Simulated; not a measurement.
# B2P2O4Rb2Sm2, r2SCAN: a self-consistent calculation at fixed positions

Program: an electronic-structure code (development build), plane waves with its own PAW datasets. The cell is a stack of two films. It was generated, and needn't be a real material.

## Input

Lengths are in Å, energies in eV and positions fractional. Keys for the starting density, mixing and convergence are left out.

```yaml
crystal:
  lattice:
    - [3.379016, 0.001414, -0.00257]
    - [1.688283, -2.874248, 0.00888]
    - [-0.014916, -0.06812, 19.425192]
  atoms:
    - { symbol: B, position: [0.141698, 0.921399, 0.047467] }
    - { symbol: B, position: [0.438446, 0.283482, 0.164149] }
    - { symbol: P, position: [0.493125, 0.253961, 0.078011] }
    - { symbol: P, position: [0.807912, 0.56739, 0.196129] }
    - { symbol: O, position: [0.238282, 0.475277, 0.558042] }
    - { symbol: O, position: [0.851363, 0.201377, 0.926045] }
    - { symbol: O, position: [0.891275, 0.162057, 0.444871] }
    - { symbol: O, position: [0.519469, 0.866657, 0.809616] }
    - { symbol: Rb, position: [0.221093, 0.506691, 0.318738] }
    - { symbol: Rb, position: [0.88081, 0.185173, 0.686544] }
    - { symbol: Sm, position: [0.496907, 0.887274, 0.495998] }
    - { symbol: Sm, position: [0.220669, 0.493982, 0.864564] }
kpoints:
  mp_grid: { grid: [6, 6, 1], shift: [0.5, 0.5, 0.0] }
magnetization:
  spin_polarized: false
scf:
  occupations: { method: fermi_dirac }
  lower_state_search: standard
hamiltonian:
  pseudopotentials: { kind: paw }
  xc: r2scan
basis:
  ecutwfc: 500
```

## Result

- Free energy: -27174.9629 eV per cell, -2264.5802 eV per atom (its zero depends on the PAW datasets)
- Energy extrapolated to zero smearing: -27174.7055 eV per cell
- Valence electrons: 90
- k-points at the start of the run: 18
- Spin: not polarised

Electrons near each atom are the smooth valence density's integral over a sphere (radii in Å: B 1.15, P 1.39, O 0.95, Rb 1.40, Sm 1.40). The spheres may overlap, only waves up to 11 Å⁻¹ are summed, and the values aren't ionic charges.

| Atom | Electrons |
|---|---|
| B 1 | 2.73 |
| B 2 | 3.46 |
| P 3 | 5.39 |
| P 4 | 4.98 |
| O 5 | 5.72 |
| O 6 | 5.66 |
| O 7 | 5.81 |
| O 8 | 5.77 |
| Rb 9 | 7.60 |
| Rb 10 | 7.49 |
| Sm 11 | 14.23 |
| Sm 12 | 14.08 |

Long-wave Fourier components of the smooth valence density, as its integral over the cell times exp(-iG·r), in electrons:

| h k l | d, Å | Re | Im |
|---|---|---|---|
| 0 0 1 | 19.425 | -5.83 | 9.57 |
| 0 0 2 | 9.712 | 10.1 | 13.8 |
| 0 0 3 | 6.475 | -25.0 | 5.41 |
| 0 0 4 | 4.856 | -1.18 | -2.18 |
| 0 0 5 | 3.885 | -19.4 | -9.57 |
| 0 0 6 | 3.237 | 13.1 | -5.70 |
| 1 0 0 | 2.914 | -2.82 | -7.02 |
| 1 1 0 | 2.912 | -1.40 | 4.77 |
| 1 0 -1 | 2.884 | 2.49 | -0.93 |
| 1 1 1 | 2.881 | 4.52 | 6.70 |
| 1 0 1 | 2.880 | 5.27 | -0.05 |
| 1 1 -1 | 2.879 | 3.07 | 5.54 |
| 0 1 0 | 2.875 | -2.99 | -5.45 |
| 0 1 1 | 2.847 | -5.64 | -2.86 |

This state isn't known to be the ground state.
